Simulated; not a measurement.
# Br6Nd2, r2SCAN: a self-consistent calculation at fixed positions

Program: an electronic-structure code (development build), plane waves with its own PAW datasets. The cell is disordered. It was generated, and needn't be a real material.

## Input

Lengths are in Å, energies in eV and positions fractional. Keys for the starting density, mixing and convergence are left out.

```yaml
crystal:
  lattice:
    - [6.400974, -0.095745, 0.043924]
    - [0.621349, 6.938241, -1.325451]
    - [-1.214598, -0.163405, 6.168465]
  atoms:
    - { symbol: Br, position: [0.217145, 0.667409, 0.224759] }
    - { symbol: Br, position: [0.474681, 0.181433, 0.558792] }
    - { symbol: Br, position: [0.970276, 0.292764, 0.532307] }
    - { symbol: Br, position: [0.693707, 0.202327, 0.09931] }
    - { symbol: Br, position: [0.306668, 0.57905, 0.669051] }
    - { symbol: Br, position: [0.747941, 0.523271, 0.892908] }
    - { symbol: Nd, position: [0.178918, 0.043294, 0.944181] }
    - { symbol: Nd, position: [0.752805, 0.741334, 0.45] }
kpoints:
  mp_grid: { grid: [3, 3, 3], shift: [0.5, 0.0, 0.0] }
magnetization:
  spin_polarized: false
scf:
  occupations: { method: gaussian, width: 0.2716 }
  lower_state_search: standard
hamiltonian:
  pseudopotentials: { kind: paw }
  xc: r2scan
basis:
  ecutwfc: 500
```

## Result

- Free energy: -31449.0683 eV per cell, -3931.1335 eV per atom (its zero depends on the PAW datasets)
- Energy extrapolated to zero smearing: -31448.5630 eV per cell
- Valence electrons: 70
- k-points at the start of the run: 14
- Spin: not polarised

Electrons near each atom are the smooth valence density's integral over a sphere (radii in Å: Br 1.40, Nd 1.40). The spheres may overlap, only waves up to 11 Å⁻¹ are summed, and the values aren't ionic charges.

| Atom | Electrons |
|---|---|
| Br 1 | 6.04 |
| Br 2 | 6.05 |
| Br 3 | 6.04 |
| Br 4 | 6.05 |
| Br 5 | 6.02 |
| Br 6 | 6.04 |
| Nd 7 | 11.28 |
| Nd 8 | 11.28 |

Long-wave Fourier components of the smooth valence density, as its integral over the cell times exp(-iG·r), in electrons:

| h k l | d, Å | Re | Im |
|---|---|---|---|
| 0 1 0 | 6.905 | -1.05 | 0.39 |
| 1 0 0 | 6.287 | 1.95 | 1.35 |
| 0 0 1 | 6.032 | -3.81 | 3.18 |
| 0 1 -1 | 5.127 | 2.15 | -4.95 |
| 1 0 -1 | 4.791 | -1.81 | -7.27 |
| 1 1 0 | 4.722 | -0.43 | -5.96 |
| 1 -1 0 | 4.579 | 2.53 | -6.92 |
| 1 1 -1 | 4.356 | 6.89 | -8.76 |
| 0 1 1 | 4.122 | 11.8 | -7.10 |
| 1 0 1 | 4.016 | 7.27 | -8.37 |
| 1 -1 1 | 3.676 | -0.29 | -5.47 |
| 1 -1 -1 | 3.619 | -5.47 | -14.1 |
| 0 2 0 | 3.452 | -6.02 | -15.2 |
| 0 2 -1 | 3.323 | 16.1 | -13.5 |

This state isn't known to be the ground state.
